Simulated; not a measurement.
# As2Cd2Ca, PBE: a self-consistent calculation at fixed positions

Program: an electronic-structure code (development build), plane waves with its own PAW datasets. The cell is strained, with displaced atoms. It was generated, and needn't be a real material.

## Input

Lengths are in Å, energies in eV and positions fractional. Keys for the starting density, mixing and convergence are left out.

```yaml
crystal:
  lattice:
    - [4.53431, -0.008894, -0.002771]
    - [-2.274857, 3.895285, 0.010683]
    - [-0.004534, 0.017564, 7.301937]
  atoms:
    - { symbol: As, position: [0.360607, 0.676523, 0.245084] }
    - { symbol: As, position: [0.667852, 0.353355, 0.755909] }
    - { symbol: Cd, position: [0.32557, 0.630661, 0.666482] }
    - { symbol: Cd, position: [0.656824, 0.311184, 0.371126] }
    - { symbol: Ca, position: [0.981546, 0.995153, 0.995582] }
kpoints:
  mp_grid: { grid: [5, 5, 3], shift: [0.0, 0.5, 0.5] }
magnetization:
  spin_polarized: false
scf:
  occupations: { method: gaussian, width: 0.028 }
  lower_state_search: "off"
hamiltonian:
  pseudopotentials: { kind: paw }
  xc: pbe
basis:
  ecutwfc: 420
```

## Result

- Free energy: -28040.7584 eV per cell, -5608.1517 eV per atom (its zero depends on the PAW datasets)
- Energy extrapolated to zero smearing: -28040.7584 eV per cell
- Valence electrons: 80
- k-points at the start of the run: 38
- Spin: not polarised

Electrons near each atom are the smooth valence density's integral over a sphere (radii in Å: As 1.40, Cd 1.40, Ca 1.40). The spheres may overlap, only waves up to 11 Å⁻¹ are summed, and the values aren't ionic charges.

| Atom | Electrons |
|---|---|
| As 1 | 14.03 |
| As 2 | 14.13 |
| Cd 3 | 18.75 |
| Cd 4 | 18.70 |
| Ca 5 | 8.37 |

Long-wave Fourier components of the smooth valence density, as its integral over the cell times exp(-iG·r), in electrons:

| h k l | d, Å | Re | Im |
|---|---|---|---|
| 0 0 1 | 7.302 | -12.3 | 2.79 |
| 1 -1 0 | 3.924 | -16.8 | 2.33 |
| 1 0 0 | 3.911 | -22.3 | 1.14 |
| 0 1 0 | 3.891 | -22.0 | -1.64 |
| 0 0 2 | 3.651 | -24.4 | 2.51 |
| 1 -1 -1 | 3.462 | 14.5 | -0.04 |
| 1 -1 1 | 3.452 | 13.6 | 3.86 |
| 1 0 1 | 3.450 | 16.7 | 0.78 |
| 1 0 -1 | 3.446 | 12.5 | -2.92 |
| 0 1 1 | 3.441 | 14.0 | -2.06 |
| 0 1 -1 | 3.427 | 15.0 | 10.4 |
| 1 -1 -2 | 2.678 | -6.61 | -1.72 |
| 1 0 2 | 2.671 | -2.25 | 3.01 |
| 0 1 2 | 2.669 | 39.5 | -1.90 |

This state isn't known to be the ground state.
